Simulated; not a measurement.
# Ge2P, PBE: a self-consistent calculation at fixed positions

Program: an electronic-structure code (development build), plane waves with its own PAW datasets. The cell is a crystal's, with a point defect. It was generated, and needn't be a real material.

## Input

Lengths are in Å, energies in eV and positions fractional. Keys for the starting density, mixing and convergence are left out.

```yaml
crystal:
  lattice:
    - [0.019129, 3.224239, 3.279055]
    - [3.223267, 0.008897, 3.289287]
    - [3.245845, 3.257049, -0.013681]
  atoms:
    - { symbol: Ge, position: [0.971188, 0.998491, 0.971767] }
    - { symbol: Ge, position: [0.262234, 0.25161, 0.239679] }
    - { symbol: P, position: [0.332697, 0.540987, 0.568757] }
kpoints:
  mp_grid: { grid: [5, 5, 5], shift: [0.5, 0.5, 0.5] }
magnetization:
  spin_polarized: false
scf:
  occupations: { method: fermi_dirac, width: 0.0343 }
hamiltonian:
  pseudopotentials: { kind: paw }
  xc: pbe
basis:
  ecutwfc: 420
```

## Result

- Free energy: -9344.0373 eV per cell, -3114.6791 eV per atom (its zero depends on the PAW datasets)
- Energy extrapolated to zero smearing: -9344.0331 eV per cell
- Valence electrons: 33
- k-points at the start of the run: 63
- Spin: not polarised

Electrons near each atom are the smooth valence density's integral over a sphere (radii in Å: Ge 1.40, P 1.39). The spheres may overlap, only waves up to 11 Å⁻¹ are summed, and the values aren't ionic charges.

| Atom | Electrons |
|---|---|
| Ge 1 | 12.56 |
| Ge 2 | 12.72 |
| P 3 | 4.19 |

Long-wave Fourier components of the smooth valence density, as its integral over the cell times exp(-iG·r), in electrons:

| h k l | d, Å | Re | Im |
|---|---|---|---|
| 0 0 1 | 3.780 | 8.92 | -7.77 |
| 1 1 1 | 3.759 | 7.84 | 13.7 |
| 0 1 0 | 3.744 | 8.13 | -9.98 |
| 1 0 0 | 3.729 | 8.45 | -10.9 |
| 1 1 0 | 3.291 | 1.28 | 4.27 |
| 1 0 1 | 3.236 | 0.97 | 4.79 |
| 0 1 1 | 3.225 | 1.35 | 0.02 |
| 0 1 -1 | 2.316 | 16.9 | -1.83 |
| 1 0 -1 | 2.304 | 16.2 | -0.43 |
| 1 2 1 | 2.302 | 16.4 | 2.80 |
| 1 1 2 | 2.299 | 15.7 | 4.48 |
| 2 1 1 | 2.299 | 15.1 | 4.11 |
| 1 -1 0 | 2.270 | 16.1 | 1.45 |
| 1 1 -1 | 1.985 | 6.02 | -7.25 |

This state isn't known to be the ground state.
